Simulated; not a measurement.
# Sr2Ni2O4, PBE: a self-consistent calculation at fixed positions

Program: an electronic-structure code (development build), plane waves with its own PAW datasets. The cell is strained, with displaced atoms. It was generated, and needn't be a real material.

## Input

Lengths are in Å, energies in eV and positions fractional. Keys for the starting density, mixing and convergence are left out.

```yaml
crystal:
  lattice:
    - [3.555975, 0.024925, -0.008029]
    - [1.721045, -8.053245, -0.063542]
    - [0.008778, -0.028487, -3.749047]
  atoms:
    - { symbol: Sr, position: [0.294737, 0.346547, 0.757302] }
    - { symbol: Sr, position: [0.705935, 0.656583, 0.1912] }
    - { symbol: Ni, position: [0.047924, 0.889171, 0.749738] }
    - { symbol: Ni, position: [0.023227, 0.122721, 0.212761] }
    - { symbol: O, position: [0.955466, 0.106447, 0.79247] }
    - { symbol: O, position: [0.092609, 0.887697, 0.239938] }
    - { symbol: O, position: [0.185641, 0.670129, 0.796604] }
    - { symbol: O, position: [0.844849, 0.360164, 0.280155] }
kpoints:
  mp_grid: { grid: [5, 3, 5], shift: [0.5, 0.0, 0.0] }
magnetization:
  spin_polarized: false
scf:
  occupations: { method: fermi_dirac }
  lower_state_search: "off"
hamiltonian:
  pseudopotentials: { kind: paw }
  xc: pbe
basis:
  ecutwfc: 420
```

## Result

- Free energy: -21039.9487 eV per cell, -2629.9936 eV per atom (its zero depends on the PAW datasets)
- Energy extrapolated to zero smearing: -21039.8870 eV per cell
- Valence electrons: 80
- k-points at the start of the run: 38
- Spin: not polarised

Electrons near each atom are the smooth valence density's integral over a sphere (radii in Å: Sr 1.40, Ni 1.38, O 0.95). The spheres may overlap, only waves up to 11 Å⁻¹ are summed, and the values aren't ionic charges.

| Atom | Electrons |
|---|---|
| Sr 1 | 8.18 |
| Sr 2 | 8.28 |
| Ni 3 | 18.98 |
| Ni 4 | 18.88 |
| O 5 | 5.90 |
| O 6 | 5.72 |
| O 7 | 5.75 |
| O 8 | 5.68 |

Long-wave Fourier components of the smooth valence density, as its integral over the cell times exp(-iG·r), in electrons:

| h k l | d, Å | Re | Im |
|---|---|---|---|
| 0 1 0 | 8.064 | 18.1 | -0.04 |
| 0 2 0 | 4.032 | -3.33 | 0.64 |
| 0 0 1 | 3.749 | 7.97 | 0.42 |
| 1 0 0 | 3.483 | 38.2 | -8.10 |
| 1 1 0 | 3.462 | 28.5 | -7.85 |
| 0 1 1 | 3.419 | -9.79 | 1.96 |
| 0 1 -1 | 3.380 | 14.4 | -1.09 |
| 1 -1 0 | 2.985 | 21.8 | -3.97 |
| 1 2 0 | 2.947 | 10.2 | 0.34 |
| 0 2 1 | 2.766 | -18.1 | -6.14 |
| 0 2 -1 | 2.725 | 16.3 | -7.74 |
| 0 3 0 | 2.688 | -3.09 | -1.05 |
| 1 1 1 | 2.553 | -22.4 | 3.01 |
| 1 0 1 | 2.553 | 16.2 | -1.34 |

This state isn't known to be the ground state.
